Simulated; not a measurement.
# S8SbCo6, PBE: a self-consistent calculation at fixed positions

Program: an electronic-structure code (development build), plane waves with its own PAW datasets. The cell is a known structure type with other elements put in, then strained and with its atoms displaced. It was generated, and needn't be a real material.

## Input

Lengths are in Å, energies in eV and positions fractional. Keys for the starting density, mixing and convergence are left out.

```yaml
crystal:
  lattice:
    - [4.420703, 2.44815, 3.738661]
    - [-4.544375, 2.749086, 3.678281]
    - [0.198782, -5.287346, 3.771197]
  atoms:
    - { symbol: S, position: [0.232448, 0.248932, 0.240107] }
    - { symbol: S, position: [0.752184, 0.762986, 0.75164] }
    - { symbol: S, position: [0.381289, 0.122302, 0.740411] }
    - { symbol: S, position: [0.739227, 0.387743, 0.120592] }
    - { symbol: S, position: [0.123107, 0.746607, 0.395328] }
    - { symbol: S, position: [0.607712, 0.874579, 0.261035] }
    - { symbol: S, position: [0.253881, 0.6235, 0.874768] }
    - { symbol: S, position: [0.880896, 0.258901, 0.620788] }
    - { symbol: Sb, position: [0.001168, 0.013632, 0.999344] }
    - { symbol: Co, position: [0.230271, 0.403296, 0.566438] }
    - { symbol: Co, position: [0.564031, 0.22139, 0.416874] }
    - { symbol: Co, position: [0.4135, 0.572349, 0.231328] }
    - { symbol: Co, position: [0.767068, 0.58039, 0.427328] }
    - { symbol: Co, position: [0.440869, 0.777808, 0.586158] }
    - { symbol: Co, position: [0.579931, 0.443891, 0.767897] }
kpoints:
  mp_grid: { grid: [3, 3, 3], shift: [0.5, 0.0, 0.0] }
magnetization:
  spin_polarized: false
scf:
  occupations: { method: fermi_dirac }
  lower_state_search: "off"
hamiltonian:
  pseudopotentials: { kind: paw }
  xc: pbe
basis:
  ecutwfc: 420
```

## Result

- Free energy: -44458.7981 eV per cell, -2963.9199 eV per atom (its zero depends on the PAW datasets)
- Energy extrapolated to zero smearing: -44458.4018 eV per cell
- Valence electrons: 165
- k-points at the start of the run: 14
- Spin: not polarised

Electrons near each atom are the smooth valence density's integral over a sphere (radii in Å: S 1.32, Sb 1.40, Co 1.39). The spheres may overlap, only waves up to 11 Å⁻¹ are summed, and the values aren't ionic charges.

| Atom | Electrons |
|---|---|
| S 1 | 5.29 |
| S 2 | 5.28 |
| S 3 | 5.26 |
| S 4 | 5.25 |
| S 5 | 5.22 |
| S 6 | 5.27 |
| S 7 | 5.23 |
| S 8 | 5.23 |
| Sb 9 | 12.78 |
| Co 10 | 16.71 |
| Co 11 | 16.63 |
| Co 12 | 16.74 |
| Co 13 | 16.69 |
| Co 14 | 16.80 |
| Co 15 | 16.72 |

Long-wave Fourier components of the smooth valence density, as its integral over the cell times exp(-iG·r), in electrons:

| h k l | d, Å | Re | Im |
|---|---|---|---|
| 0 0 1 | 6.485 | -39.9 | 0.25 |
| 0 1 0 | 6.456 | -37.4 | -0.66 |
| 1 0 0 | 6.278 | -39.9 | -0.52 |
| 0 1 -1 | 4.664 | 19.6 | -0.39 |
| 1 0 1 | 4.628 | 27.1 | -0.63 |
| 1 1 0 | 4.527 | 23.1 | -3.82 |
| 0 1 1 | 4.491 | 24.0 | 0.78 |
| 1 -1 0 | 4.475 | 22.0 | 2.24 |
| 1 0 -1 | 4.401 | 21.6 | 0.07 |
| 1 -1 1 | 3.795 | 14.6 | 2.74 |
| 1 1 1 | 3.729 | 30.6 | -0.79 |
| 1 1 -1 | 3.695 | 17.3 | -0.21 |
| 1 -1 -1 | 3.581 | 14.9 | -0.62 |
| 0 0 2 | 3.242 | 2.78 | 0.02 |

This state isn't known to be the ground state.
